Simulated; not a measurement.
# TiNa11Cl12, PBEsol +U: a self-consistent calculation at fixed positions

Program: an electronic-structure code (development build), plane waves with its own PAW datasets. The cell is a crystal's, with a point defect. It was generated, and needn't be a real material.

## Input

Lengths are in Å, energies in eV and positions fractional. Keys for the starting density, mixing and convergence are left out.

```yaml
crystal:
  lattice:
    - [0.0, 5.63901802, 5.63901802]
    - [5.63901802, 0.0, 5.63901802]
    - [8.45852704, 8.45852704, 0.0]
  atoms:
    - { symbol: Ti, position: [0.0, 0.0, 0.0] }
    - { symbol: Na, position: [0.0, 0.0, 0.333333333] }
    - { symbol: Na, position: [0.0, 0.0, 0.666666667] }
    - { symbol: Na, position: [0.0, 0.5, 0.0] }
    - { symbol: Na, position: [0.0, 0.5, 0.333333333] }
    - { symbol: Na, position: [0.0, 0.5, 0.666666667] }
    - { symbol: Na, position: [0.5, 0.0, 0.0] }
    - { symbol: Na, position: [0.5, 0.0, 0.333333333] }
    - { symbol: Na, position: [0.5, 0.0, 0.666666667] }
    - { symbol: Na, position: [0.5, 0.5, 0.0] }
    - { symbol: Na, position: [0.5, 0.5, 0.333333333] }
    - { symbol: Na, position: [0.5, 0.5, 0.666666667] }
    - { symbol: Cl, position: [0.25, 0.25, 0.166666667] }
    - { symbol: Cl, position: [0.25, 0.25, 0.5] }
    - { symbol: Cl, position: [0.25, 0.25, 0.833333333] }
    - { symbol: Cl, position: [0.25, 0.75, 0.166666667] }
    - { symbol: Cl, position: [0.25, 0.75, 0.5] }
    - { symbol: Cl, position: [0.25, 0.75, 0.833333333] }
    - { symbol: Cl, position: [0.75, 0.25, 0.166666667] }
    - { symbol: Cl, position: [0.75, 0.25, 0.5] }
    - { symbol: Cl, position: [0.75, 0.25, 0.833333333] }
    - { symbol: Cl, position: [0.75, 0.75, 0.166666667] }
    - { symbol: Cl, position: [0.75, 0.75, 0.5] }
    - { symbol: Cl, position: [0.75, 0.75, 0.833333333] }
kpoints:
  mp_grid: { grid: [3, 3, 2], shift: [0.5, 0.5, 0.5] }
magnetization:
  spin_polarized: true
  initial_magnetization: 2.0
scf:
  occupations: { method: gaussian, width: 0.0103 }
hamiltonian:
  pseudopotentials: { kind: paw }
  xc: pbesol
  hubbard:
    projectors: all-electron-ortho-atomic
    sites: [{ species: Ti, l: d, u_eff: 5.21 }]
basis:
  ecutwfc: 420
total_charge: 1
```

## Result

- Free energy: -31481.9116 eV per cell, -1311.7463 eV per atom (its zero depends on the PAW datasets)
- Energy extrapolated to zero smearing: -31481.9116 eV per cell
- Valence electrons: 194
- k-points at the start of the run: 6
- Spin: collinear
- Total spin moment of the cell: about 2.0 μB

Electrons near each atom are the smooth valence density's integral over a sphere (radii in Å: Ti 1.40, Na 1.40, Cl 1.28). The spheres may overlap, only waves up to 11 Å⁻¹ are summed, and the values aren't ionic charges. The spin moments are the program's own, from other spheres that don't overlap.

| Atom | Electrons | Spin moment, μB |
|---|---|---|
| Ti 1 | 10.29 | 1.71 |
| Na 2 | 8.25 | 0.00 |
| Na 3 | 8.25 | 0.00 |
| Na 4 | 8.26 | 0.00 |
| Na 5 | 8.25 | 0.00 |
| Na 6 | 8.25 | 0.00 |
| Na 7 | 8.26 | 0.00 |
| Na 8 | 8.25 | 0.00 |
| Na 9 | 8.25 | 0.00 |
| Na 10 | 8.26 | 0.00 |
| Na 11 | 8.25 | 0.00 |
| Na 12 | 8.25 | 0.00 |
| Cl 13 | 6.21 | 0.00 |
| Cl 14 | 6.21 | 0.00 |
| Cl 15 | 6.21 | -0.01 |
| Cl 16 | 6.21 | -0.01 |
| Cl 17 | 6.21 | 0.00 |
| Cl 18 | 6.21 | -0.01 |
| Cl 19 | 6.21 | -0.01 |
| Cl 20 | 6.21 | 0.00 |
| Cl 21 | 6.21 | -0.01 |
| Cl 22 | 6.21 | -0.01 |
| Cl 23 | 6.21 | 0.00 |
| Cl 24 | 6.21 | 0.00 |

Eigenvalues of the Hubbard occupation matrices (spin up; spin down):

- Ti 1 3d: 0.02 0.08 0.08 1.00 1.00; 0.02 0.02 0.02 0.07 0.07

Long-wave Fourier components of the smooth valence density, as its integral over the cell times exp(-iG·r), in electrons:

| h k l | d, Å | Re | Im |
|---|---|---|---|
| 0 0 1 | 9.767 | 2.39 | 0.00 |
| 1 1 1 | 6.906 | 2.16 | 0.00 |
| 0 1 1 | 6.511 | 2.02 | 0.00 |
| 1 0 1 | 6.511 | 2.02 | 0.00 |
| 0 1 0 | 6.511 | 2.16 | 0.00 |
| 1 0 0 | 6.511 | 2.16 | 0.00 |
| 1 1 2 | 5.639 | 2.02 | 0.00 |
| 1 1 0 | 5.639 | 1.76 | 0.00 |
| 0 0 2 | 4.883 | 1.99 | 0.00 |
| 0 1 2 | 4.738 | 1.47 | 0.00 |
| 1 0 2 | 4.738 | 1.47 | 0.00 |
| 0 1 -1 | 4.738 | 1.72 | 0.00 |
| 1 0 -1 | 4.738 | 1.72 | 0.00 |
| 1 1 3 | 3.987 | 1.32 | 0.00 |

This state isn't known to be the ground state.
